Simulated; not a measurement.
# S2N8Ir2, a composed functional: a self-consistent calculation at fixed positions

Program: an electronic-structure code (development build), plane waves with its own PAW datasets. The cell is a known structure type with other elements put in, at an estimated volume. It was generated, and needn't be a real material.

## Input

Lengths are in Å, energies in eV and positions fractional. Keys for the starting density, mixing and convergence are left out.

```yaml
crystal:
  lattice:
    - [9.047599, 0.0, 0.0]
    - [0.0, 6.991801, 0.0]
    - [-0.55254, 0.0, 4.925984]
  atoms:
    - { symbol: S, position: [0.32, 0.25, 0.98] }
    - { symbol: S, position: [0.68, 0.75, 0.02] }
    - { symbol: "N", position: [0.38, 0.25, 0.71] }
    - { symbol: "N", position: [0.62, 0.75, 0.29] }
    - { symbol: Ir, position: [0.0, 0.0, 0.0] }
    - { symbol: Ir, position: [0.0, 0.5, 0.0] }
    - { symbol: "N", position: [0.15, 0.25, 0.92] }
    - { symbol: "N", position: [0.85, 0.75, 0.08] }
    - { symbol: "N", position: [0.38, 0.07, 0.12] }
    - { symbol: "N", position: [0.62, 0.57, 0.88] }
    - { symbol: "N", position: [0.62, 0.93, 0.88] }
    - { symbol: "N", position: [0.38, 0.43, 0.12] }
kpoints:
  mp_grid: { grid: [2, 3, 4], shift: [0.0, 0.5, 0.5] }
magnetization:
  spin_polarized: false
scf:
  occupations: { method: fermi_dirac, width: 0.0197 }
  lower_state_search: "off"
hamiltonian:
  pseudopotentials: { kind: paw }
  xc: { exchange: { slater: 0.63, rpw86: 0.37 }, correlation: pbe }
basis:
  ecutwfc: 420
```

## Result

- Free energy: -28192.2022 eV per cell, -2349.3502 eV per atom (its zero depends on the PAW datasets)
- Energy extrapolated to zero smearing: -28192.1837 eV per cell
- Valence electrons: 86
- k-points at the start of the run: 8
- Spin: not polarised

Electrons near each atom are the smooth valence density's integral over a sphere (radii in Å: S 1.32, N 1.02, Ir 1.40). The spheres may overlap, only waves up to 11 Å⁻¹ are summed, and the values aren't ionic charges.

| Atom | Electrons |
|---|---|
| S 1 | 9.15 |
| S 2 | 9.15 |
| N 3 | 4.80 |
| N 4 | 4.80 |
| Ir 5 | 15.30 |
| Ir 6 | 15.30 |
| N 7 | 4.96 |
| N 8 | 4.96 |
| N 9 | 4.78 |
| N 10 | 4.78 |
| N 11 | 4.78 |
| N 12 | 4.78 |

Long-wave Fourier components of the smooth valence density, as its integral over the cell times exp(-iG·r), in electrons:

| h k l | d, Å | Re | Im |
|---|---|---|---|
| 1 0 0 | 8.991 | 11.6 | 0.00 |
| 1 1 0 | 5.519 | -26.3 | 0.00 |
| 1 -1 0 | 5.519 | 26.3 | 0.00 |
| 0 0 1 | 4.926 | 53.0 | 0.00 |
| 1 0 -1 | 4.539 | 18.1 | 0.00 |
| 2 0 0 | 4.496 | 20.3 | 0.00 |
| 1 0 1 | 4.130 | 20.8 | 0.00 |
| 0 1 1 | 4.027 | 7.78 | 0.00 |
| 0 1 -1 | 4.027 | -7.78 | 0.00 |
| 1 1 -1 | 3.807 | -12.9 | 0.00 |
| 1 -1 -1 | 3.807 | 12.9 | 0.00 |
| 2 1 0 | 3.781 | 11.7 | 0.00 |
| 2 -1 0 | 3.781 | -11.7 | 0.00 |
| 1 1 1 | 3.556 | -12.9 | 0.00 |

This state isn't known to be the ground state.
